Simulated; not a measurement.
# Ba4O8Tl4, r2SCAN: a self-consistent calculation at fixed positions

Program: an electronic-structure code (development build), plane waves with its own PAW datasets. The cell is a known structure type with other elements put in, at an estimated volume. It was generated, and needn't be a real material.

## Input

Lengths are in Å, energies in eV and positions fractional. Keys for the starting density, mixing and convergence are left out.

```yaml
crystal:
  lattice:
    - [3.746296, 0.0, 0.0]
    - [0.0, 6.31343, 0.0]
    - [0.0, 0.0, 12.23176]
  atoms:
    - { symbol: Ba, position: [0.25, 0.1046, 0.1424] }
    - { symbol: Ba, position: [0.75, 0.3954, 0.6424] }
    - { symbol: Ba, position: [0.75, 0.8954, 0.8576] }
    - { symbol: Ba, position: [0.25, 0.6046, 0.3576] }
    - { symbol: O, position: [0.25, 0.236, 0.47] }
    - { symbol: O, position: [0.75, 0.264, 0.97] }
    - { symbol: O, position: [0.75, 0.764, 0.53] }
    - { symbol: O, position: [0.25, 0.736, 0.03] }
    - { symbol: O, position: [0.25, 0.651, 0.748] }
    - { symbol: O, position: [0.75, 0.849, 0.248] }
    - { symbol: O, position: [0.75, 0.349, 0.252] }
    - { symbol: O, position: [0.25, 0.151, 0.752] }
    - { symbol: Tl, position: [0.25, 0.9041, 0.6074] }
    - { symbol: Tl, position: [0.75, 0.5959, 0.1074] }
    - { symbol: Tl, position: [0.75, 0.0959, 0.3926] }
    - { symbol: Tl, position: [0.25, 0.4041, 0.8926] }
kpoints:
  mp_grid: { grid: [5, 3, 2], shift: [0.5, 0.0, 0.0] }
magnetization:
  spin_polarized: false
scf:
  occupations: { method: fermi_dirac }
  lower_state_search: "off"
hamiltonian:
  pseudopotentials: { kind: paw }
  xc: r2scan
basis:
  ecutwfc: 500
```

## Result

- Free energy: -74247.0902 eV per cell, -4640.4431 eV per atom (its zero depends on the PAW datasets)
- Energy extrapolated to zero smearing: -74247.0315 eV per cell
- Valence electrons: 140
- k-points at the start of the run: 12
- Spin: not polarised

Electrons near each atom are the smooth valence density's integral over a sphere (radii in Å: Ba 1.40, O 0.95, Tl 1.40). The spheres may overlap, only waves up to 11 Å⁻¹ are summed, and the values aren't ionic charges.

| Atom | Electrons |
|---|---|
| Ba 1 | 7.39 |
| Ba 2 | 7.39 |
| Ba 3 | 7.39 |
| Ba 4 | 7.39 |
| O 5 | 5.60 |
| O 6 | 5.60 |
| O 7 | 5.60 |
| O 8 | 5.60 |
| O 9 | 5.61 |
| O 10 | 5.61 |
| O 11 | 5.61 |
| O 12 | 5.61 |
| Tl 13 | 11.33 |
| Tl 14 | 11.33 |
| Tl 15 | 11.33 |
| Tl 16 | 11.33 |

Long-wave Fourier components of the smooth valence density, as its integral over the cell times exp(-iG·r), in electrons:

| h k l | d, Å | Re | Im |
|---|---|---|---|
| 0 0 2 | 6.116 | 1.38 | 0.00 |
| 0 1 1 | 5.610 | -15.1 | 0.00 |
| 0 1 -1 | 5.610 | -15.1 | 0.00 |
| 0 1 2 | 4.393 | 15.3 | 0.00 |
| 0 1 -2 | 4.393 | -15.3 | 0.00 |
| 1 0 1 | 3.582 | 22.6 | 0.00 |
| 1 0 -1 | 3.582 | -22.6 | 0.00 |
| 0 1 3 | 3.425 | -2.76 | 0.00 |
| 0 1 -3 | 3.425 | -2.76 | 0.00 |
| 0 2 0 | 3.157 | -10.3 | 0.00 |
| 1 1 1 | 3.115 | -0.17 | 0.00 |
| 1 1 -1 | 3.115 | -0.17 | 0.00 |
| 1 -1 1 | 3.115 | 0.17 | 0.00 |
| 1 -1 -1 | 3.115 | 0.17 | 0.00 |

This state isn't known to be the ground state.
